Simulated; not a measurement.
# Li2AgAl, r2SCAN: a self-consistent calculation at fixed positions

Program: an electronic-structure code (development build), plane waves with its own PAW datasets. The cell matches entry 1509206 of the Crystallography Open Database, at 1.032 times its volume per atom.

## Input

Lengths are in Å, energies in eV and positions fractional. Keys for the starting density, mixing and convergence are left out.

```yaml
crystal:
  lattice:
    - [0.0, 3.207942, 3.207942]
    - [3.207942, 0.0, 3.207942]
    - [3.207942, 3.207942, 0.0]
  atoms:
    - { symbol: Li, position: [0.5, 0.5, 0.5] }
    - { symbol: Ag, position: [0.75, 0.75, 0.75] }
    - { symbol: Al, position: [0.0, 0.0, 0.0] }
    - { symbol: Li, position: [0.25, 0.25, 0.25] }
kpoints:
  mp_grid: { grid: [5, 5, 5], shift: [0.0, 0.0, 0.0] }
magnetization:
  spin_polarized: false
scf:
  occupations: { method: fermi_dirac, width: 0.0392 }
  lower_state_search: "off"
hamiltonian:
  pseudopotentials: { kind: paw }
  xc: r2scan
basis:
  ecutwfc: 500
```

## Result

- Free energy: -8555.4620 eV per cell, -2138.8655 eV per atom (its zero depends on the PAW datasets)
- Energy extrapolated to zero smearing: -8555.4536 eV per cell
- Valence electrons: 28
- k-points at the start of the run: 10
- Spin: not polarised

Electrons near each atom are the smooth valence density's integral over a sphere (radii in Å: Li 1.40, Ag 1.40, Al 1.40). The spheres may overlap, only waves up to 11 Å⁻¹ are summed, and the values aren't ionic charges.

| Atom | Electrons |
|---|---|
| Li 1 | 2.71 |
| Ag 2 | 18.14 |
| Al 3 | 1.93 |
| Li 4 | 2.71 |

Long-wave Fourier components of the smooth valence density, as the integral over the cell of the density times exp(-iG·r), in electrons:

| h k l | d, Å | Re | Im |
|---|---|---|---|
| 0 1 0 | 3.704 | -1.11 | 12.3 |
| 1 0 0 | 3.704 | -1.11 | 12.3 |
| 1 1 1 | 3.704 | -1.11 | -12.3 |
| 0 0 1 | 3.704 | -1.11 | 12.3 |
| 1 1 0 | 3.208 | -12.6 | 0.00 |
| 0 1 1 | 3.208 | -12.6 | 0.00 |
| 1 0 1 | 3.208 | -12.6 | 0.00 |
| 1 -1 0 | 2.268 | 12.8 | 0.00 |
| 0 1 -1 | 2.268 | 12.8 | 0.00 |
| 1 0 -1 | 2.268 | 12.8 | 0.00 |
| 1 2 1 | 2.268 | 12.8 | 0.00 |
| 2 1 1 | 2.268 | 12.8 | 0.00 |
| 1 1 2 | 2.268 | 12.8 | 0.00 |
| 0 2 1 | 1.935 | -1.61 | -6.45 |

This state isn't known to be the ground state.
